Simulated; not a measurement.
# As2Mn2Rb2, a composed functional: a self-consistent calculation at fixed positions

Program: an electronic-structure code (development build), plane waves with its own PAW datasets. The cell is strained, with displaced atoms. It was generated, and needn't be a real material.

## Input

Lengths are in Å, energies in eV and positions fractional. Keys for the starting density, mixing and convergence are left out.

```yaml
crystal:
  lattice:
    - [4.357052, -0.098842, -0.02582]
    - [-0.098842, 4.308276, 0.093951]
    - [-0.04732, 0.172187, 7.812289]
  atoms:
    - { symbol: As, position: [0.007309, 0.492892, 0.212609] }
    - { symbol: As, position: [0.478796, 0.001415, 0.816993] }
    - { symbol: Mn, position: [0.990634, 0.969634, 0.999524], spin: 4.5 }
    - { symbol: Mn, position: [0.514898, 0.473843, 0.996614], spin: -4.5 }
    - { symbol: Rb, position: [0.016348, 0.479286, 0.648641] }
    - { symbol: Rb, position: [0.508473, 0.000656, 0.352156] }
kpoints:
  mp_grid: { grid: [4, 4, 3], shift: [0, 0, 0] }
magnetization:
  spin_polarized: true
scf:
  occupations: { method: gaussian, width: 0.2385 }
hamiltonian:
  pseudopotentials: { kind: paw }
  xc:
    exchange: hjs_pbesol
    correlation: pbesol
    exx: { coeff: 0.159, omega: 0.259 }
basis:
  ecutwfc: 420
```

## Result

- Free energy: -23847.5645 eV per cell, -3974.5941 eV per atom (its zero depends on the PAW datasets)
- Energy extrapolated to zero smearing: -23847.5645 eV per cell
- Valence electrons: 78
- k-points at the start of the run: 26
- Spin: collinear
- Total spin moment of the cell: about 0.0 μB

Electrons near each atom are the smooth valence density's integral over a sphere (radii in Å: As 1.40, Mn 1.40, Rb 1.40). The spheres may overlap, only waves up to 11 Å⁻¹ are summed, and the values aren't ionic charges. The spin moments are the program's own, from other spheres that don't overlap.

| Atom | Electrons | Spin moment, μB |
|---|---|---|
| As 1 | 14.16 | 0.00 |
| As 2 | 14.27 | 0.00 |
| Mn 3 | 14.06 | 4.14 |
| Mn 4 | 14.06 | -4.12 |
| Rb 5 | 7.52 | 0.00 |
| Rb 6 | 7.53 | 0.00 |

Long-wave Fourier components of the smooth valence density, as its integral over the cell times exp(-iG·r), in electrons:

| h k l | d, Å | Re | Im |
|---|---|---|---|
| 0 0 1 | 7.806 | 27.9 | -0.52 |
| 1 0 0 | 4.354 | 0.10 | -0.62 |
| 0 1 0 | 4.302 | 0.01 | -1.14 |
| 0 0 2 | 3.903 | 1.91 | 4.05 |
| 0 1 1 | 3.839 | 2.12 | 13.8 |
| 1 0 -1 | 3.819 | -3.48 | 14.7 |
| 1 0 1 | 3.785 | -0.40 | -12.3 |
| 0 1 -1 | 3.700 | 1.75 | -12.5 |
| 1 -1 0 | 3.132 | -8.70 | -3.41 |
| 1 1 0 | 2.993 | -8.20 | 2.15 |
| 0 1 2 | 2.955 | 1.69 | 20.3 |
| 1 -1 -1 | 2.947 | 16.9 | -5.95 |
| 1 0 -2 | 2.921 | -2.42 | 22.7 |
| 1 0 2 | 2.891 | -2.11 | -16.8 |

This state isn't known to be the ground state.
